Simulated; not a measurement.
# S8Sb2Cr6, r2SCAN: a self-consistent calculation at fixed positions

Program: an electronic-structure code (development build), plane waves with its own PAW datasets. The cell is a known structure type with other elements put in, at an estimated volume. It was generated, and needn't be a real material.

## Input

Lengths are in Å, energies in eV and positions fractional. Keys for the starting density, mixing and convergence are left out.

```yaml
crystal:
  lattice:
    - [0.0, 5.3460408, 5.3460408]
    - [5.3460408, 0.0, 5.3460408]
    - [5.3460408, 5.3460408, 0.0]
  atoms:
    - { symbol: S, position: [0.125, 0.125, 0.125] }
    - { symbol: S, position: [0.375, 0.875, 0.875] }
    - { symbol: S, position: [0.125, 0.125, 0.625] }
    - { symbol: S, position: [0.875, 0.375, 0.875] }
    - { symbol: S, position: [0.625, 0.125, 0.125] }
    - { symbol: S, position: [0.875, 0.875, 0.875] }
    - { symbol: S, position: [0.125, 0.625, 0.125] }
    - { symbol: S, position: [0.875, 0.875, 0.375] }
    - { symbol: Sb, position: [0.25, 0.25, 0.25] }
    - { symbol: Sb, position: [0.75, 0.75, 0.75] }
    - { symbol: Cr, position: [0.5, 0.0, 0.0] }
    - { symbol: Cr, position: [0.5, 0.0, 0.5] }
    - { symbol: Cr, position: [0.0, 0.5, 0.5] }
    - { symbol: Cr, position: [0.0, 0.5, 0.0] }
    - { symbol: Cr, position: [0.5, 0.5, 0.0] }
    - { symbol: Cr, position: [0.0, 0.0, 0.5] }
kpoints:
  mp_grid: { grid: [3, 3, 3], shift: [0.0, 0.0, 0.0] }
magnetization:
  spin_polarized: false
scf:
  occupations: { method: gaussian, width: 0.0947 }
  lower_state_search: "off"
hamiltonian:
  pseudopotentials: { kind: paw }
  xc: r2scan
basis:
  ecutwfc: 500
```

## Result

- Free energy: -40521.8622 eV per cell, -2532.6164 eV per atom (its zero depends on the PAW datasets)
- Energy extrapolated to zero smearing: -40521.8060 eV per cell
- Valence electrons: 162
- k-points at the start of the run: 4
- Spin: not polarised

Electrons near each atom are the smooth valence density's integral over a sphere (radii in Å: S 1.32, Sb 1.40, Cr 1.40). The spheres may overlap, only waves up to 11 Å⁻¹ are summed, and the values aren't ionic charges.

| Atom | Electrons |
|---|---|
| S 1 | 5.74 |
| S 2 | 5.74 |
| S 3 | 5.74 |
| S 4 | 5.74 |
| S 5 | 5.74 |
| S 6 | 5.74 |
| S 7 | 5.74 |
| S 8 | 5.74 |
| Sb 9 | 13.87 |
| Sb 10 | 13.87 |
| Cr 11 | 13.70 |
| Cr 12 | 13.70 |
| Cr 13 | 13.70 |
| Cr 14 | 13.70 |
| Cr 15 | 13.70 |
| Cr 16 | 13.70 |

Long-wave Fourier components of the smooth valence density, as its integral over the cell times exp(-iG·r), in electrons:

| h k l | d, Å | Re | Im |
|---|---|---|---|
| 0 0 1 | 6.173 | 13.9 | 0.00 |
| 0 1 0 | 6.173 | 13.9 | 0.00 |
| 1 0 0 | 6.173 | 13.9 | 0.00 |
| 1 1 1 | 6.173 | 13.9 | 0.00 |
| 0 1 1 | 5.346 | -48.7 | 0.00 |
| 1 0 1 | 5.346 | -48.7 | 0.00 |
| 1 1 0 | 5.346 | -48.7 | 0.00 |
| 1 2 1 | 3.780 | -0.51 | 0.00 |
| 2 1 1 | 3.780 | -0.51 | 0.00 |
| 0 1 -1 | 3.780 | -0.51 | 0.00 |
| 1 0 -1 | 3.780 | -0.51 | 0.00 |
| 1 1 2 | 3.780 | -0.51 | 0.00 |
| 1 -1 0 | 3.780 | -0.51 | 0.00 |
| 0 1 2 | 3.224 | -8.40 | 0.00 |

This state isn't known to be the ground state.
